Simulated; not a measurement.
# Pd4Sr2, PBEsol with spin-orbit coupling: a self-consistent calculation at fixed positions

Program: an electronic-structure code (development build), plane waves with its own PAW datasets. The cell is strained, with displaced atoms. It was generated, and needn't be a real material.

## Input

Lengths are in Å, energies in eV and positions fractional. Keys for the starting density, mixing and convergence are left out.

```yaml
crystal:
  lattice:
    - [-0.053203, 3.846108, 3.840285]
    - [3.770918, -0.066071, 3.853153]
    - [3.64627, 3.734327, 0.058577]
  atoms:
    - { symbol: Pd, position: [0.62142, 0.652023, 0.620125], spin: 1, spin_axis: [0.69858, 0.71545, 0.01122] }
    - { symbol: Pd, position: [0.122688, 0.640984, 0.641905], spin: 1, spin_axis: [0.69858, 0.71545, 0.01122] }
    - { symbol: Pd, position: [0.618103, 0.60917, 0.140918], spin: 1, spin_axis: [0.69858, 0.71545, 0.01122] }
    - { symbol: Pd, position: [0.605648, 0.09973, 0.651989], spin: 1, spin_axis: [0.69858, 0.71545, 0.01122] }
    - { symbol: Sr, position: [0.044517, 0.018903, 0.013685] }
    - { symbol: Sr, position: [0.272727, 0.272891, 0.276132] }
kpoints:
  mp_grid: { grid: [4, 4, 4], shift: [0.5, 0.5, 0.5] }
magnetization:
  noncollinear: true
  spin_orbit: true
scf:
  occupations: { method: fermi_dirac, width: 0.0175 }
hamiltonian:
  pseudopotentials: { kind: paw_fr }
  xc: pbesol
basis:
  ecutwfc: 420
```

## Result

- Free energy: -34623.0481 eV per cell, -5770.5080 eV per atom (its zero depends on the PAW datasets)
- Energy extrapolated to zero smearing: -34623.0463 eV per cell
- Valence electrons: 92
- k-points at the start of the run: 64
- Spin: spinor wavefunctions, with every site's spin moment under 0.01 μB

Electrons near each atom are the smooth valence density's integral over a sphere (radii in Å: Pd 1.40, Sr 1.40). The spheres may overlap, only waves up to 11 Å⁻¹ are summed, and the values aren't ionic charges.

| Atom | Electrons |
|---|---|
| Pd 1 | 17.52 |
| Pd 2 | 17.47 |
| Pd 3 | 17.53 |
| Pd 4 | 17.55 |
| Sr 5 | 8.27 |
| Sr 6 | 8.26 |

Long-wave Fourier components of the smooth valence density, as its integral over the cell times exp(-iG·r), in electrons:

| h k l | d, Å | Re | Im |
|---|---|---|---|
| 0 1 0 | 4.457 | -11.6 | 16.6 |
| 1 0 0 | 4.435 | -17.0 | 10.4 |
| 1 1 1 | 4.352 | -10.8 | -18.4 |
| 0 0 1 | 4.263 | -13.3 | 14.7 |
| 1 0 1 | 3.820 | 2.00 | -0.36 |
| 1 1 0 | 3.817 | -2.89 | -0.90 |
| 0 1 1 | 3.732 | -4.33 | 1.00 |
| 1 -1 0 | 2.735 | 7.92 | -0.04 |
| 2 1 1 | 2.717 | 6.10 | 1.23 |
| 1 2 1 | 2.694 | 6.81 | -5.89 |
| 0 1 -1 | 2.683 | 8.46 | -7.60 |
| 1 0 -1 | 2.643 | 7.39 | -0.49 |
| 1 1 2 | 2.608 | 5.85 | -6.40 |
| 2 0 1 | 2.333 | 16.2 | 14.3 |

This state isn't known to be the ground state.
